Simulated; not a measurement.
# Ba2O6NaOs, a composed functional: a self-consistent calculation at fixed positions

Program: an electronic-structure code (development build), plane waves with its own PAW datasets. The cell is strained, with displaced atoms. It was generated, and needn't be a real material.

## Input

Lengths are in Å, energies in eV and positions fractional. Keys for the starting density, mixing and convergence are left out.

```yaml
crystal:
  lattice:
    - [-0.163525, 4.061697, 4.211815]
    - [4.144352, -0.18415, 4.23244]
    - [4.059547, 3.997518, -0.099346]
  atoms:
    - { symbol: Ba, position: [0.249714, 0.24103, 0.257735] }
    - { symbol: Ba, position: [0.747783, 0.753897, 0.7469] }
    - { symbol: O, position: [0.772167, 0.222771, 0.23183] }
    - { symbol: O, position: [0.227741, 0.767417, 0.227688] }
    - { symbol: O, position: [0.214371, 0.781963, 0.779987] }
    - { symbol: O, position: [0.781627, 0.223538, 0.774917] }
    - { symbol: O, position: [0.219572, 0.222062, 0.777293] }
    - { symbol: O, position: [0.772187, 0.782746, 0.221397] }
    - { symbol: Na, position: [0.507425, 0.498462, 0.494418] }
    - { symbol: Os, position: [0.005821, 0.991793, 0.999886] }
kpoints:
  mp_grid: { grid: [4, 4, 4], shift: [0.5, 0.5, 0.0] }
magnetization:
  spin_polarized: false
scf:
  occupations: { method: fermi_dirac }
  lower_state_search: "off"
hamiltonian:
  pseudopotentials: { kind: paw }
  xc: { exchange: { pbe: 0.88, rpbe: 0.12 }, correlation: pbesol }
basis:
  ecutwfc: 420
```

## Result

- Free energy: -28231.3395 eV per cell, -2823.1340 eV per atom (its zero depends on the PAW datasets)
- Energy extrapolated to zero smearing: -28231.2581 eV per cell
- Valence electrons: 81
- k-points at the start of the run: 32
- Spin: not polarised

Electrons near each atom are the smooth valence density's integral over a sphere (radii in Å: Ba 1.40, O 0.95, Na 1.40, Os 1.40). The spheres may overlap, only waves up to 11 Å⁻¹ are summed, and the values aren't ionic charges.

| Atom | Electrons |
|---|---|
| Ba 1 | 7.34 |
| Ba 2 | 7.34 |
| O 3 | 5.67 |
| O 4 | 5.72 |
| O 5 | 5.76 |
| O 6 | 5.72 |
| O 7 | 5.69 |
| O 8 | 5.70 |
| Na 9 | 8.55 |
| Os 10 | 16.34 |

Long-wave Fourier components of the smooth valence density, as the integral over the cell of the density times exp(-iG·r), in electrons:

| h k l | d, Å | Re | Im |
|---|---|---|---|
| 0 1 0 | 4.952 | 10.7 | 0.48 |
| 1 0 0 | 4.919 | 10.1 | 0.05 |
| 0 0 1 | 4.814 | 9.16 | -0.38 |
| 1 1 1 | 4.665 | 9.81 | 0.14 |
| 1 1 0 | 4.270 | 19.1 | -0.20 |
| 0 1 1 | 4.178 | 19.0 | 1.52 |
| 1 0 1 | 4.115 | 19.0 | 0.33 |
| 1 -1 0 | 3.024 | 14.4 | -0.82 |
| 1 0 -1 | 3.016 | 14.3 | -1.79 |
| 0 1 -1 | 3.007 | 14.2 | 0.54 |
| 1 2 1 | 2.957 | 14.1 | 1.19 |
| 2 1 1 | 2.920 | 13.8 | -0.12 |
| 1 1 2 | 2.847 | 13.2 | 1.02 |
| 1 2 0 | 2.583 | -1.01 | 0.71 |

This state isn't known to be the ground state.
